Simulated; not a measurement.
# Li2Cu4O8, PBE +U: a self-consistent calculation at fixed positions

Program: an electronic-structure code (development build), plane waves with its own PAW datasets. The cell is a known structure type with other elements put in, at an estimated volume. It was generated, and needn't be a real material.

## Input

Lengths are in Å, energies in eV and positions fractional. Keys for the starting density, mixing and convergence are left out.

```yaml
crystal:
  lattice:
    - [0.0, 4.04910857, 4.04910857]
    - [4.04910857, 0.0, 4.04910857]
    - [4.04910857, 4.04910857, 0.0]
  atoms:
    - { symbol: Li, position: [0.125, 0.125, 0.125] }
    - { symbol: Li, position: [0.875, 0.875, 0.875] }
    - { symbol: Cu, position: [0.5, 0.5, 0.5] }
    - { symbol: Cu, position: [0.0, 0.5, 0.5] }
    - { symbol: Cu, position: [0.5, 0.5, 0.0] }
    - { symbol: Cu, position: [0.5, 0.0, 0.5] }
    - { symbol: O, position: [0.2647, 0.2647, 0.2647] }
    - { symbol: O, position: [0.2941, 0.7353, 0.7353] }
    - { symbol: O, position: [0.2647, 0.2647, 0.7059] }
    - { symbol: O, position: [0.7353, 0.2941, 0.7353] }
    - { symbol: O, position: [0.7059, 0.2647, 0.2647] }
    - { symbol: O, position: [0.7353, 0.7353, 0.7353] }
    - { symbol: O, position: [0.2647, 0.7059, 0.2647] }
    - { symbol: O, position: [0.7353, 0.7353, 0.2941] }
kpoints:
  mp_grid: { grid: [4, 4, 4], shift: [0.0, 0.0, 0.0] }
magnetization:
  spin_polarized: true
scf:
  occupations: { method: gaussian, width: 0.1234 }
hamiltonian:
  pseudopotentials: { kind: paw }
  xc: pbe
  hubbard:
    projectors: all-electron-ortho-atomic
    sites: [{ species: Cu, l: d, u_eff: 3.5 }]
basis:
  ecutwfc: 420
```

## Result

- Free energy: -31434.3325 eV per cell, -2245.3095 eV per atom (its zero depends on the PAW datasets)
- Energy extrapolated to zero smearing: -31434.3108 eV per cell
- Valence electrons: 130
- k-points at the start of the run: 8
- Spin: collinear
- Total spin moment of the cell: about 6.0 μB

Electrons near each atom are the smooth valence density's integral over a sphere (radii in Å: Li 1.40, Cu 1.40, O 0.95). The spheres may overlap, only waves up to 11 Å⁻¹ are summed, and the values aren't ionic charges. The spin moments are the program's own, from other spheres that don't overlap.

| Atom | Electrons | Spin moment, μB |
|---|---|---|
| Li 1 | 3.54 | 0.01 |
| Li 2 | 3.54 | 0.01 |
| Cu 3 | 19.84 | 0.71 |
| Cu 4 | 19.84 | 0.71 |
| Cu 5 | 19.84 | 0.71 |
| Cu 6 | 19.84 | 0.71 |
| O 7 | 5.64 | 0.34 |
| O 8 | 5.64 | 0.34 |
| O 9 | 5.64 | 0.34 |
| O 10 | 5.64 | 0.34 |
| O 11 | 5.64 | 0.34 |
| O 12 | 5.64 | 0.34 |
| O 13 | 5.64 | 0.34 |
| O 14 | 5.64 | 0.34 |

Long-wave Fourier components of the smooth valence density, as its integral over the cell times exp(-iG·r), in electrons:

| h k l | d, Å | Re | Im |
|---|---|---|---|
| 0 0 1 | 4.676 | -35.8 | 0.00 |
| 0 1 0 | 4.676 | -35.8 | 0.00 |
| 1 0 0 | 4.676 | -35.8 | 0.00 |
| 1 1 1 | 4.676 | 35.8 | 0.00 |
| 0 1 -1 | 2.863 | 4.87 | 0.00 |
| 1 0 -1 | 2.863 | 4.87 | 0.00 |
| 1 1 2 | 2.863 | -4.87 | 0.00 |
| 1 2 1 | 2.863 | -4.87 | 0.00 |
| 1 -1 0 | 2.863 | 4.87 | 0.00 |
| 2 1 1 | 2.863 | -4.87 | 0.00 |
| 0 1 2 | 2.442 | -26.8 | 0.00 |
| 0 2 1 | 2.442 | -26.8 | 0.00 |
| 1 0 2 | 2.442 | -26.8 | 0.00 |
| 1 1 -1 | 2.442 | 26.8 | 0.00 |

This state isn't known to be the ground state.
